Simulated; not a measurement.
# Cd4As6Br2, r2SCAN: a self-consistent calculation at fixed positions

Program: an electronic-structure code (development build), plane waves with its own PAW datasets. The cell is a slab in vacuum. It was generated, and needn't be a real material.

## Input

Lengths are in Å, energies in eV and positions fractional. Keys for the starting density, mixing and convergence are left out.

```yaml
crystal:
  lattice:
    - [6.158456, 0.0, 0.0]
    - [-0.98369, 6.340199, 0.0]
    - [0.0, 0.0, 23.73877636]
  atoms:
    - { symbol: Cd, position: [0.307812, 0.043082, 0.56129429] }
    - { symbol: Cd, position: [0.866528, 0.190695, 0.39630339] }
    - { symbol: Cd, position: [0.794903, 0.473402, 0.53075931] }
    - { symbol: Cd, position: [0.367274, 0.658228, 0.35806395] }
    - { symbol: As, position: [0.293741, 0.156402, 0.45367793] }
    - { symbol: As, position: [0.256807, 0.373385, 0.62692025] }
    - { symbol: As, position: [0.21139, 0.604904, 0.55470084] }
    - { symbol: As, position: [0.513253, 0.103927, 0.36819299] }
    - { symbol: As, position: [0.644617, 0.571997, 0.64193605] }
    - { symbol: As, position: [0.417639, 0.535766, 0.48275491] }
    - { symbol: Br, position: [0.810819, 0.041622, 0.55611781] }
    - { symbol: Br, position: [0.901104, 0.678394, 0.37495566] }
kpoints:
  mp_grid: { grid: [3, 3, 1], shift: [0.5, 0.5, 0.0] }
magnetization:
  spin_polarized: false
scf:
  occupations: { method: fermi_dirac }
  lower_state_search: "off"
hamiltonian:
  pseudopotentials: { kind: paw }
  xc: r2scan
efield:
  axis: 3
  dipole_correction: true
basis:
  ecutwfc: 500
```

## Result

- Free energy: -67844.6334 eV per cell, -5653.7195 eV per atom (its zero depends on the PAW datasets)
- Energy extrapolated to zero smearing: -67844.5268 eV per cell
- Valence electrons: 184
- k-points at the start of the run: 5
- Spin: not polarised

Electrons near each atom are the smooth valence density's integral over a sphere (radii in Å: Cd 1.40, As 1.40, Br 1.40). The spheres may overlap, only waves up to 11 Å⁻¹ are summed, and the values aren't ionic charges.

| Atom | Electrons |
|---|---|
| Cd 1 | 18.65 |
| Cd 2 | 18.76 |
| Cd 3 | 18.67 |
| Cd 4 | 18.46 |
| As 5 | 13.98 |
| As 6 | 14.03 |
| As 7 | 14.36 |
| As 8 | 14.12 |
| As 9 | 13.68 |
| As 10 | 14.20 |
| Br 11 | 6.05 |
| Br 12 | 6.02 |

Long-wave Fourier components of the smooth valence density, as the integral over the cell of the density times exp(-iG·r), in electrons:

| h k l | d, Å | Re | Im |
|---|---|---|---|
| 0 0 1 | 23.739 | -150 | -8.27 |
| 0 0 2 | 11.869 | 70.9 | 6.84 |
| 0 0 3 | 7.913 | 6.21 | 6.59 |
| 0 1 0 | 6.340 | -27.7 | -17.6 |
| 0 1 1 | 6.125 | 20.3 | -0.55 |
| 0 1 -1 | 6.125 | 22.8 | 35.3 |
| 1 0 0 | 6.086 | -28.9 | -24.9 |
| 0 0 4 | 5.935 | -41.5 | -25.3 |
| 1 0 1 | 5.895 | 23.7 | 26.5 |
| 1 0 -1 | 5.895 | 16.9 | 17.4 |
| 0 1 2 | 5.592 | -3.02 | 9.94 |
| 0 1 -2 | 5.592 | -14.5 | -39.6 |
| 1 0 2 | 5.415 | -10.3 | -20.4 |
| 1 0 -2 | 5.415 | 6.88 | -9.11 |

This state isn't known to be the ground state.
